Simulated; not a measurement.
# NY, PBE: a self-consistent calculation at fixed positions

Program: an electronic-structure code (development build), plane waves with its own PAW datasets. The cell matches entry 1538753 of the Crystallography Open Database, at 1.013 times its volume per atom.

## Input

Lengths are in Å, energies in eV and positions fractional. Keys for the starting density, mixing and convergence are left out.

```yaml
crystal:
  lattice:
    - [0.0, 2.457639, 2.457639]
    - [2.457639, 0.0, 2.457639]
    - [2.457639, 2.457639, 0.0]
  atoms:
    - { symbol: "N", position: [0.0, 0.0, 0.0], spin: 0.5 }
    - { symbol: "Y", position: [0.5, 0.5, 0.5], spin: 0.5 }
kpoints:
  mp_grid: { grid: [6, 6, 6], shift: [0.0, 0.0, 0.0] }
magnetization:
  spin_polarized: true
scf:
  occupations: { method: fermi_dirac, width: 0.0811 }
hamiltonian:
  pseudopotentials: { kind: paw }
  xc: pbe
basis:
  ecutwfc: 420
total_charge: 1.0
```

## Result

- Free energy: -4246.9149 eV per cell, -2123.4574 eV per atom (its zero depends on the PAW datasets)
- Energy extrapolated to zero smearing: -4246.8930 eV per cell
- Valence electrons: 15
- k-points at the start of the run: 16
- Spin: collinear
- Total spin moment of the cell: about 0.9 μB

Electrons near each atom are the smooth valence density's integral over a sphere (radii in Å: N 1.02, Y 1.40). The spheres may overlap, only waves up to 11 Å⁻¹ are summed, and the values aren't ionic charges. The spin moments are the program's own, from other spheres that don't overlap.

| Atom | Electrons | Spin moment, μB |
|---|---|---|
| N 1 | 4.56 | 0.73 |
| Y 2 | 8.70 | 0.03 |

Long-wave Fourier components of the smooth valence density, as its integral over the cell times exp(-iG·r), in electrons:

| h k l | d, Å | Re | Im |
|---|---|---|---|
| 0 0 1 | 2.838 | -1.69 | 0.00 |
| 0 1 0 | 2.838 | -1.69 | 0.00 |
| 1 0 0 | 2.838 | -1.69 | 0.00 |
| 1 1 1 | 2.838 | -1.69 | 0.00 |
| 0 1 1 | 2.458 | 6.87 | 0.00 |
| 1 0 1 | 2.458 | 6.87 | 0.00 |
| 1 1 0 | 2.458 | 6.87 | 0.00 |
| 0 1 -1 | 1.738 | 3.47 | 0.00 |
| 1 0 -1 | 1.738 | 3.47 | 0.00 |
| 1 1 2 | 1.738 | 3.47 | 0.00 |
| 1 2 1 | 1.738 | 3.47 | 0.00 |
| 1 -1 0 | 1.738 | 3.47 | 0.00 |
| 2 1 1 | 1.738 | 3.47 | 0.00 |
| 1 2 2 | 1.482 | -0.26 | 0.00 |

This state isn't known to be the ground state.
